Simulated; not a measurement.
# F3CsCa, PBE: a self-consistent calculation at fixed positions

Program: an electronic-structure code (development build), plane waves with its own PAW datasets. The cell is a known structure type with other elements put in, then strained and with its atoms displaced. It was generated, and needn't be a real material.

## Input

Lengths are in Å, energies in eV and positions fractional. Keys for the starting density, mixing and convergence are left out.

```yaml
crystal:
  lattice:
    - [4.527564, -0.02572, -0.058785]
    - [-0.02572, 4.519425, -0.046944]
    - [-0.058785, -0.046944, 4.554905]
  atoms:
    - { symbol: F, position: [0.99402, 0.507099, 0.549798] }
    - { symbol: F, position: [0.433586, 0.041006, 0.526646] }
    - { symbol: F, position: [0.520523, 0.559293, 0.967385] }
    - { symbol: Cs, position: [0.021473, 0.983972, 0.963629] }
    - { symbol: Ca, position: [0.550134, 0.416231, 0.521793] }
kpoints:
  mp_grid: { grid: [4, 4, 4], shift: [0.5, 0.0, 0.0] }
magnetization:
  spin_polarized: false
scf:
  occupations: { method: fermi_dirac }
  lower_state_search: "off"
hamiltonian:
  pseudopotentials: { kind: paw }
  xc: pbe
basis:
  ecutwfc: 420
```

## Result

- Free energy: -9919.7387 eV per cell, -1983.9477 eV per atom (its zero depends on the PAW datasets)
- Energy extrapolated to zero smearing: -9919.7387 eV per cell
- Valence electrons: 40
- k-points at the start of the run: 32
- Spin: not polarised

Electrons near each atom are the smooth valence density's integral over a sphere (radii in Å: F 0.96, Cs 1.40, Ca 1.40). The spheres may overlap, only waves up to 11 Å⁻¹ are summed, and the values aren't ionic charges.

| Atom | Electrons |
|---|---|
| F 1 | 6.73 |
| F 2 | 6.81 |
| F 3 | 6.71 |
| Cs 4 | 6.72 |
| Ca 5 | 9.37 |

Long-wave Fourier components of the smooth valence density, as its integral over the cell times exp(-iG·r), in electrons:

| h k l | d, Å | Re | Im |
|---|---|---|---|
| 0 0 1 | 4.553 | -8.23 | 6.63 |
| 1 0 0 | 4.526 | -7.52 | 0.02 |
| 0 1 0 | 4.519 | -7.32 | -2.14 |
| 1 0 -1 | 3.253 | 3.17 | 0.81 |
| 0 1 -1 | 3.241 | 3.20 | 8.52 |
| 1 -1 0 | 3.217 | 2.74 | -7.97 |
| 1 1 0 | 3.179 | 2.80 | -2.54 |
| 0 1 1 | 3.174 | 3.22 | 4.63 |
| 1 0 1 | 3.169 | 3.00 | 0.23 |
| 1 1 -1 | 2.648 | 11.1 | -2.44 |
| 1 -1 -1 | 2.632 | 11.4 | 8.37 |
| 1 -1 1 | 2.623 | 13.4 | 7.77 |
| 1 1 1 | 2.567 | 11.7 | -3.07 |
| 0 0 2 | 2.276 | 17.6 | -2.94 |

This state isn't known to be the ground state.
